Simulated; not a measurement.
# Br6La2, PBE: a self-consistent calculation at fixed positions

Program: an electronic-structure code (development build), plane waves with its own PAW datasets. The cell matches entry 1540318 of the Crystallography Open Database, at 1.014 times its volume per atom.

## Input

Lengths are in Å, energies in eV and positions fractional. Keys for the starting density, mixing and convergence are left out.

```yaml
crystal:
  lattice:
    - [8.002798, 0.0, 0.0]
    - [-4.001399, 6.930628, 0.0]
    - [0.0, 0.0, 4.533425]
  atoms:
    - { symbol: Br, position: [0.38506, 0.29878, 0.25] }
    - { symbol: Br, position: [0.08628, 0.38506, 0.75] }
    - { symbol: Br, position: [0.70122, 0.08628, 0.25] }
    - { symbol: Br, position: [0.61494, 0.70122, 0.75] }
    - { symbol: Br, position: [0.91372, 0.61494, 0.25] }
    - { symbol: Br, position: [0.29878, 0.91372, 0.75] }
    - { symbol: La, position: [0.3333, 0.6667, 0.25] }
    - { symbol: La, position: [0.6666, 0.3333, 0.75] }
kpoints:
  mp_grid: { grid: [3, 3, 4], shift: [0.0, 0.0, 0.0] }
magnetization:
  spin_polarized: false
scf:
  occupations: { method: cold, width: 0.2695 }
  lower_state_search: "off"
hamiltonian:
  pseudopotentials: { kind: paw }
  xc: pbe
basis:
  ecutwfc: 420
```

## Result

- Free energy: -29215.4309 eV per cell, -3651.9289 eV per atom (its zero depends on the PAW datasets)
- Energy extrapolated to zero smearing: -29215.4309 eV per cell
- Valence electrons: 64
- k-points at the start of the run: 15
- Spin: not polarised

Electrons near each atom are the smooth valence density's integral over a sphere (radii in Å: Br 1.40, La 1.40). The spheres may overlap, only waves up to 11 Å⁻¹ are summed, and the values aren't ionic charges.

| Atom | Electrons |
|---|---|
| Br 1 | 6.11 |
| Br 2 | 6.11 |
| Br 3 | 6.11 |
| Br 4 | 6.11 |
| Br 5 | 6.11 |
| Br 6 | 6.11 |
| La 7 | 8.06 |
| La 8 | 8.06 |

Long-wave Fourier components of the smooth valence density, as its integral over the cell times exp(-iG·r), in electrons:

| h k l | d, Å | Re | Im |
|---|---|---|---|
| 0 1 0 | 6.931 | -10.9 | 0.00 |
| 1 0 0 | 6.931 | -10.9 | 0.00 |
| 1 -1 0 | 6.931 | -10.9 | 0.00 |
| 1 1 0 | 4.001 | 1.83 | 0.00 |
| 1 -2 0 | 4.001 | 1.83 | 0.00 |
| 2 -1 0 | 4.001 | 1.83 | 0.01 |
| 0 1 1 | 3.794 | 2.86 | 0.00 |
| 0 1 -1 | 3.794 | -2.86 | 0.00 |
| 1 0 1 | 3.794 | -2.86 | 0.00 |
| 1 0 -1 | 3.794 | 2.86 | 0.00 |
| 1 -1 1 | 3.794 | 2.86 | 0.00 |
| 1 -1 -1 | 3.794 | -2.86 | 0.00 |
| 0 2 0 | 3.465 | -6.36 | 0.00 |
| 2 0 0 | 3.465 | -6.36 | 0.00 |

This state isn't known to be the ground state.
